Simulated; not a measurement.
# Pd2Cl4, B3LYP5: a self-consistent calculation at fixed positions

Program: an electronic-structure code (development build), plane waves with its own PAW datasets. The cell is strained, with displaced atoms. It was generated, and needn't be a real material.

## Input

Lengths are in Å, energies in eV and positions fractional. Keys for the starting density, mixing and convergence are left out.

```yaml
crystal:
  lattice:
    - [3.899944, 0.011301, -0.003628]
    - [0.009907, 3.421098, -0.004668]
    - [-0.010474, -0.015373, 11.245709]
  atoms:
    - { symbol: Pd, position: [0.001523, 0.587398, 0.002092], spin: 1.0 }
    - { symbol: Pd, position: [0.469157, 0.023066, 0.496575], spin: 1.0 }
    - { symbol: Cl, position: [0.131083, 0.028389, 0.134579] }
    - { symbol: Cl, position: [0.360825, 0.490394, 0.650785] }
    - { symbol: Cl, position: [0.695633, 0.486849, 0.385223] }
    - { symbol: Cl, position: [0.861554, 0.006938, 0.867586] }
kpoints:
  mp_grid: { grid: [3, 3, 1], shift: [0, 0, 0] }
magnetization:
  spin_polarized: true
scf:
  occupations: { method: fermi_dirac }
hamiltonian:
  pseudopotentials: { kind: paw }
  xc: b3lyp5
basis:
  ecutwfc: 420
```

## Result

The hybrid ran on the mesh above. Its free energy and density were then corrected to a 5×5×2 mesh, by adding the change that a BLYP run showed between the two meshes.

- Free energy: -18295.7077 eV per cell, -3049.2846 eV per atom (its zero depends on the PAW datasets)
- Valence electrons: 64
- k-points at the start of the run: 5
- Spin: collinear, with every site's spin moment under 0.01 μB

Electrons near each atom are the smooth valence density's integral over a sphere (radii in Å: Pd 1.40, Cl 1.28). The spheres may overlap, only waves up to 11 Å⁻¹ are summed, and the values aren't ionic charges.

| Atom | Electrons |
|---|---|
| Pd 1 | 17.43 |
| Pd 2 | 17.23 |
| Cl 3 | 6.30 |
| Cl 4 | 6.16 |
| Cl 5 | 6.29 |
| Cl 6 | 6.30 |

Long-wave Fourier components of the smooth valence density, as its integral over the cell times exp(-iG·r), in electrons:

| h k l | d, Å | Re | Im |
|---|---|---|---|
| 0 0 1 | 11.246 | 0.02 | 0.37 |
| 0 0 2 | 5.623 | 28.9 | 0.47 |
| 1 0 0 | 3.900 | 1.82 | -1.77 |
| 0 0 3 | 3.749 | -0.44 | -3.59 |
| 1 0 -1 | 3.687 | 32.2 | 2.69 |
| 1 0 1 | 3.683 | 33.2 | 0.09 |
| 0 1 0 | 3.421 | 1.72 | 3.32 |
| 0 1 -1 | 3.275 | -11.9 | 8.81 |
| 0 1 1 | 3.271 | -12.7 | 7.37 |
| 1 0 -2 | 3.207 | 11.9 | -1.05 |
| 1 0 2 | 3.202 | -11.3 | -0.94 |
| 0 1 -2 | 2.926 | 1.61 | 3.74 |
| 0 1 2 | 2.919 | 1.35 | 5.08 |
| 0 0 4 | 2.811 | 10.2 | 3.30 |

This state isn't known to be the ground state.
